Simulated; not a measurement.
# Cs2F6Fe2, PBE: a self-consistent calculation at fixed positions

Program: an electronic-structure code (development build), plane waves with its own PAW datasets. The cell is a known structure type with other elements put in, at an estimated volume. It was generated, and needn't be a real material.

## Input

Lengths are in Å, energies in eV and positions fractional. Keys for the starting density, mixing and convergence are left out.

```yaml
crystal:
  lattice:
    - [3.168708, 5.488363, 0.0]
    - [-3.168708, 5.488363, 0.0]
    - [0.0, 0.0, 5.282638]
  atoms:
    - { symbol: Cs, position: [0.3333, 0.3334, 0.75] }
    - { symbol: Cs, position: [0.6666, 0.6667, 0.25] }
    - { symbol: F, position: [0.15754, 0.15754, 0.25] }
    - { symbol: F, position: [0.84246, 0.31508, 0.75] }
    - { symbol: F, position: [0.68492, 0.15754, 0.25] }
    - { symbol: F, position: [0.84246, 0.84246, 0.75] }
    - { symbol: F, position: [0.15754, 0.68492, 0.25] }
    - { symbol: F, position: [0.31508, 0.84246, 0.75] }
    - { symbol: Fe, position: [0.0, 0.0, 0.0] }
    - { symbol: Fe, position: [0.0, 0.0, 0.5] }
kpoints:
  mp_grid: { grid: [4, 4, 4], shift: [0.0, 0.0, 0.5] }
magnetization:
  spin_polarized: false
scf:
  occupations: { method: fermi_dirac, width: 0.0195 }
  lower_state_search: "off"
hamiltonian:
  pseudopotentials: { kind: paw }
  xc: pbe
basis:
  ecutwfc: 420
```

## Result

- Free energy: -25154.5199 eV per cell, -2515.4520 eV per atom (its zero depends on the PAW datasets)
- Energy extrapolated to zero smearing: -25154.5097 eV per cell
- Valence electrons: 92
- k-points at the start of the run: 14
- Spin: not polarised

Electrons near each atom are the smooth valence density's integral over a sphere (radii in Å: Cs 1.40, F 0.96, Fe 1.40). The spheres may overlap, only waves up to 11 Å⁻¹ are summed, and the values aren't ionic charges.

| Atom | Electrons |
|---|---|
| Cs 1 | 6.69 |
| Cs 2 | 6.69 |
| F 3 | 6.64 |
| F 4 | 6.64 |
| F 5 | 6.64 |
| F 6 | 6.64 |
| F 7 | 6.64 |
| F 8 | 6.64 |
| Fe 9 | 15.26 |
| Fe 10 | 15.26 |

Long-wave Fourier components of the smooth valence density, as its integral over the cell times exp(-iG·r), in electrons:

| h k l | d, Å | Re | Im |
|---|---|---|---|
| 0 1 0 | 5.488 | 31.1 | 0.00 |
| 1 0 0 | 5.488 | 31.1 | 0.00 |
| 1 1 0 | 5.488 | 31.2 | 0.00 |
| 0 1 1 | 3.806 | -1.51 | 0.00 |
| 0 1 -1 | 3.806 | 1.51 | 0.00 |
| 1 0 1 | 3.806 | -1.51 | 0.00 |
| 1 0 -1 | 3.806 | 1.51 | 0.00 |
| 1 1 1 | 3.806 | 1.51 | 0.00 |
| 1 1 -1 | 3.806 | -1.51 | 0.00 |
| 1 -1 0 | 3.169 | 19.0 | 0.00 |
| 1 2 0 | 3.169 | 19.0 | 0.00 |
| 2 1 0 | 3.169 | 19.0 | 0.00 |
| 0 2 0 | 2.744 | 3.76 | 0.00 |
| 2 0 0 | 2.744 | 3.76 | 0.00 |

This state isn't known to be the ground state.
